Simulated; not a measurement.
# Cu4Nd2, PBE: a self-consistent calculation at fixed positions

Program: an electronic-structure code (development build), plane waves with its own PAW datasets. The cell is disordered. It was generated, and needn't be a real material.

## Input

Lengths are in Å, energies in eV and positions fractional. Keys for the starting density, mixing and convergence are left out.

```yaml
crystal:
  lattice:
    - [5.108966, 0.222036, -0.234013]
    - [0.027582, 4.330691, 0.135976]
    - [0.24252, 0.678562, 5.284045]
  atoms:
    - { symbol: Cu, position: [0.188758, 0.916293, 0.76319] }
    - { symbol: Cu, position: [0.029264, 0.100977, 0.245746] }
    - { symbol: Cu, position: [0.472575, 0.148978, 0.175366] }
    - { symbol: Cu, position: [0.188256, 0.493467, 0.517501] }
    - { symbol: Nd, position: [0.771774, 0.656422, 0.051203] }
    - { symbol: Nd, position: [0.696731, 0.24818, 0.624128] }
kpoints:
  mp_grid: { grid: [4, 4, 4], shift: [0.0, 0.0, 0.0] }
magnetization:
  spin_polarized: false
scf:
  occupations: { method: fermi_dirac }
  lower_state_search: "off"
hamiltonian:
  pseudopotentials: { kind: paw }
  xc: pbe
basis:
  ecutwfc: 420
```

## Result

- Free energy: -41158.2153 eV per cell, -6859.7025 eV per atom (its zero depends on the PAW datasets)
- Energy extrapolated to zero smearing: -41157.6697 eV per cell
- Valence electrons: 104
- k-points at the start of the run: 36
- Spin: not polarised

Electrons near each atom are the smooth valence density's integral over a sphere (radii in Å: Cu 1.40, Nd 1.40). The spheres may overlap, only waves up to 11 Å⁻¹ are summed, and the values aren't ionic charges.

| Atom | Electrons |
|---|---|
| Cu 1 | 18.40 |
| Cu 2 | 18.59 |
| Cu 3 | 18.52 |
| Cu 4 | 18.46 |
| Nd 5 | 11.75 |
| Nd 6 | 11.69 |

Long-wave Fourier components of the smooth valence density, as its integral over the cell times exp(-iG·r), in electrons:

| h k l | d, Å | Re | Im |
|---|---|---|---|
| 0 0 1 | 5.266 | -4.94 | -9.48 |
| 1 0 0 | 5.113 | 10.9 | -17.8 |
| 0 1 0 | 4.273 | 15.8 | -17.1 |
| 1 0 -1 | 3.672 | -17.2 | 11.5 |
| 1 0 1 | 3.664 | -1.03 | 16.9 |
| 0 1 1 | 3.610 | -3.66 | -0.28 |
| 1 1 0 | 3.359 | 5.47 | 3.30 |
| 1 -1 0 | 3.204 | -1.85 | -14.4 |
| 0 1 -1 | 3.087 | 36.5 | 13.1 |
| 1 1 1 | 3.005 | -4.07 | 2.49 |
| 1 -1 -1 | 2.896 | 3.17 | -7.40 |
| 1 1 -1 | 2.686 | -9.51 | -27.6 |
| 0 0 2 | 2.633 | -17.4 | -21.1 |
| 1 -1 1 | 2.602 | 16.5 | -35.1 |

This state isn't known to be the ground state.
